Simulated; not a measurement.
# SeCl2O2, PBE: a self-consistent calculation at fixed positions

Program: an electronic-structure code (development build), plane waves with its own PAW datasets. The cell is a known structure type with other elements put in, at an estimated volume. It was generated, and needn't be a real material.

## Input

Lengths are in Å, energies in eV and positions fractional. Keys for the starting density, mixing and convergence are left out.

```yaml
crystal:
  lattice:
    - [0.0, 3.746859, 0.0]
    - [3.746859, 0.0, 0.0]
    - [1.87343, 1.87343, -5.880287]
  atoms:
    - { symbol: Se, position: [0.0, 0.0, 0.0], spin: 0.2 }
    - { symbol: Cl, position: [0.353, 0.353, 0.294], spin: 0.2 }
    - { symbol: Cl, position: [0.647, 0.647, 0.706], spin: 0.2 }
    - { symbol: O, position: [0.5, 0.0, 0.0], spin: 0.2 }
    - { symbol: O, position: [0.0, 0.5, 0.0], spin: 0.2 }
kpoints:
  mp_grid: { grid: [5, 5, 3], shift: [0.0, 0.0, 0.0] }
magnetization:
  spin_polarized: true
scf:
  occupations: { method: fermi_dirac, width: 0.0896 }
hamiltonian:
  pseudopotentials: { kind: paw }
  xc: pbe
basis:
  ecutwfc: 420
total_charge: 1.0
```

## Result

- Free energy: -8759.1198 eV per cell, -1751.8240 eV per atom (its zero depends on the PAW datasets)
- Energy extrapolated to zero smearing: -8759.0673 eV per cell
- Valence electrons: 41
- k-points at the start of the run: 24
- Spin: collinear
- Total spin moment of the cell: about 3.2 μB

Electrons near each atom are the smooth valence density's integral over a sphere (radii in Å: Se 1.40, Cl 1.28, O 0.95). The spheres may overlap, only waves up to 11 Å⁻¹ are summed, and the values aren't ionic charges. The spin moments are the program's own, from other spheres that don't overlap.

| Atom | Electrons | Spin moment, μB |
|---|---|---|
| Se 1 | 15.62 | 0.04 |
| Cl 2 | 5.78 | 0.93 |
| Cl 3 | 5.78 | 0.93 |
| O 4 | 5.57 | 0.41 |
| O 5 | 5.57 | 0.41 |

Long-wave Fourier components of the smooth valence density, as its integral over the cell times exp(-iG·r), in electrons:

| h k l | d, Å | Re | Im |
|---|---|---|---|
| 0 0 1 | 5.880 | 21.7 | 0.00 |
| 0 1 0 | 3.570 | 6.59 | 0.00 |
| 0 1 1 | 3.570 | 6.59 | 0.00 |
| 1 0 0 | 3.570 | 6.59 | 0.00 |
| 1 0 1 | 3.570 | 6.59 | 0.00 |
| 0 0 2 | 2.940 | 13.5 | 0.00 |
| 0 1 2 | 2.709 | 15.2 | 0.00 |
| 1 0 2 | 2.709 | 15.2 | 0.00 |
| 0 1 -1 | 2.709 | 15.2 | 0.00 |
| 1 0 -1 | 2.709 | 15.2 | 0.00 |
| 1 -1 0 | 2.649 | 7.30 | 0.00 |
| 1 1 1 | 2.649 | 7.30 | 0.00 |
| 1 -1 1 | 2.416 | 0.63 | 0.00 |
| 1 -1 -1 | 2.416 | 0.63 | 0.00 |

This state isn't known to be the ground state.
